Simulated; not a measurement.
# Ni2O2, PBE +U: a self-consistent calculation at fixed positions

Program: an electronic-structure code (development build), plane waves with its own PAW datasets. The cell is a known structure type with other elements put in, at an estimated volume. It was generated, and needn't be a real material.

## Input

Lengths are in Å, energies in eV and positions fractional. Keys for the starting density, mixing and convergence are left out.

```yaml
crystal:
  lattice:
    - [4.11693583, 2.05846792, 2.05846792]
    - [2.05846792, 4.11693583, 2.05846792]
    - [2.05846792, 2.05846792, 4.11693583]
  atoms:
    - { symbol: Ni, position: [0.0, 0.0, 0.0], spin: 2.0 }
    - { symbol: Ni, position: [0.5, 0.5, 0.5], spin: -2.0 }
    - { symbol: O, position: [0.25, 0.25, 0.25] }
    - { symbol: O, position: [0.75, 0.75, 0.75] }
kpoints:
  mp_grid: { grid: [7, 7, 7], shift: [0.0, 0.0, 0.0] }
magnetization:
  spin_polarized: true
scf:
  occupations: { method: fermi_dirac }
hamiltonian:
  pseudopotentials: { kind: paw }
  xc: pbe
  hubbard:
    projectors: all-electron-ortho-atomic
    sites: [{ species: Ni, l: d, u_eff: 5.37 }]
basis:
  ecutwfc: 420
```

## Result

- Free energy: -12809.6553 eV per cell, -3202.4138 eV per atom (its zero depends on the PAW datasets)
- Energy extrapolated to zero smearing: -12809.6553 eV per cell
- Valence electrons: 48
- k-points at the start of the run: 44
- Spin: collinear
- Total spin moment of the cell: about 0.0 μB

Electrons near each atom are the smooth valence density's integral over a sphere (radii in Å: Ni 1.38, O 0.95). The spheres may overlap, only waves up to 11 Å⁻¹ are summed, and the values aren't ionic charges. The spin moments are the program's own, from other spheres that don't overlap.

| Atom | Electrons | Spin moment, μB |
|---|---|---|
| Ni 1 | 17.80 | 1.63 |
| Ni 2 | 17.80 | -1.63 |
| O 3 | 5.74 | 0.00 |
| O 4 | 5.74 | 0.00 |

Long-wave Fourier components of the smooth valence density, as its integral over the cell times exp(-iG·r), in electrons:

| h k l | d, Å | Re | Im |
|---|---|---|---|
| 2 2 2 | 2.377 | 16.3 | 0.00 |
| 1 1 0 | 2.377 | 16.3 | 0.00 |
| 0 1 1 | 2.377 | 16.3 | 0.00 |
| 1 0 1 | 2.377 | 16.3 | 0.00 |
| 2 1 1 | 2.058 | 27.7 | 0.00 |
| 1 1 2 | 2.058 | 27.7 | 0.00 |
| 1 2 1 | 2.058 | 27.7 | 0.00 |
| 3 2 3 | 1.456 | 18.5 | 0.00 |
| 2 3 3 | 1.456 | 18.5 | 0.00 |
| 3 3 2 | 1.456 | 18.5 | 0.00 |
| 1 0 -1 | 1.456 | 18.5 | 0.00 |
| 0 1 -1 | 1.456 | 18.5 | 0.00 |
| 1 -1 0 | 1.456 | 18.5 | 0.00 |
| 3 3 4 | 1.241 | 9.79 | 0.00 |

This state isn't known to be the ground state.
